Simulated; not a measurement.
# O6SSrAl2B2, PBE: a self-consistent calculation at fixed positions

Program: an electronic-structure code (development build), plane waves with its own PAW datasets. The cell is a crystal's, with a point defect. It was generated, and needn't be a real material.

## Input

Lengths are in Å, energies in eV and positions fractional. Keys for the starting density, mixing and convergence are left out.

```yaml
crystal:
  lattice:
    - [2.524208, 4.283086, -0.073986]
    - [-2.581546, 4.31619, -0.061134]
    - [-0.001798, -2.993346, 8.118484]
  atoms:
    - { symbol: O, position: [0.526203, 0.478607, 0.506785] }
    - { symbol: O, position: [0.328016, 0.95606, 0.799786] }
    - { symbol: O, position: [0.504476, 0.307099, 0.792895] }
    - { symbol: O, position: [0.955013, 0.518055, 0.796453] }
    - { symbol: S, position: [0.494165, 0.030431, 0.1958] }
    - { symbol: O, position: [0.045938, 0.676796, 0.2037] }
    - { symbol: O, position: [0.672152, 0.488797, 0.197307] }
    - { symbol: Sr, position: [0.984546, 0.013241, 0.009386] }
    - { symbol: Al, position: [0.572935, 0.571773, 0.721296] }
    - { symbol: Al, position: [0.429482, 0.414077, 0.290143] }
    - { symbol: B, position: [0.740587, 0.722165, 0.205724] }
    - { symbol: B, position: [0.241638, 0.281143, 0.788576] }
kpoints:
  mp_grid: { grid: [4, 4, 3], shift: [0.0, 0.0, 0.0] }
magnetization:
  spin_polarized: false
scf:
  occupations: { method: fermi_dirac }
  lower_state_search: "off"
hamiltonian:
  pseudopotentials: { kind: paw }
  xc: pbe
basis:
  ecutwfc: 420
```

## Result

- Free energy: -9246.6544 eV per cell, -770.5545 eV per atom (its zero depends on the PAW datasets)
- Energy extrapolated to zero smearing: -9246.6544 eV per cell
- Valence electrons: 64
- k-points at the start of the run: 26
- Spin: not polarised

Electrons near each atom are the smooth valence density's integral over a sphere (radii in Å: O 0.95, S 1.32, Sr 1.40, Al 1.40, B 1.15). The spheres may overlap, only waves up to 11 Å⁻¹ are summed, and the values aren't ionic charges.

| Atom | Electrons |
|---|---|
| O 1 | 5.80 |
| O 2 | 5.84 |
| O 3 | 5.93 |
| O 4 | 5.97 |
| S 5 | 6.47 |
| O 6 | 5.89 |
| O 7 | 5.95 |
| Sr 8 | 8.09 |
| Al 9 | 4.33 |
| Al 10 | 4.40 |
| B 11 | 5.31 |
| B 12 | 4.97 |

Long-wave Fourier components of the smooth valence density, as its integral over the cell times exp(-iG·r), in electrons:

| h k l | d, Å | Re | Im |
|---|---|---|---|
| 0 0 1 | 8.070 | 13.3 | 0.35 |
| 0 1 0 | 4.335 | -7.15 | -0.65 |
| 1 0 0 | 4.279 | -5.33 | 1.56 |
| 1 1 -1 | 4.255 | -5.81 | 1.98 |
| 0 1 -1 | 4.163 | 1.92 | -0.22 |
| 1 0 -1 | 4.133 | 2.41 | 1.55 |
| 0 0 2 | 4.035 | -18.0 | -1.17 |
| 1 1 0 | 4.011 | 3.09 | 0.07 |
| 1 1 -2 | 3.558 | 16.4 | 1.77 |
| 0 1 1 | 3.548 | 17.2 | 1.73 |
| 1 0 1 | 3.506 | 17.0 | -2.03 |
| 0 1 -2 | 3.281 | 1.92 | -2.67 |
| 1 0 -2 | 3.276 | -1.36 | 1.90 |
| 1 1 1 | 3.165 | 0.24 | -2.59 |

This state isn't known to be the ground state.
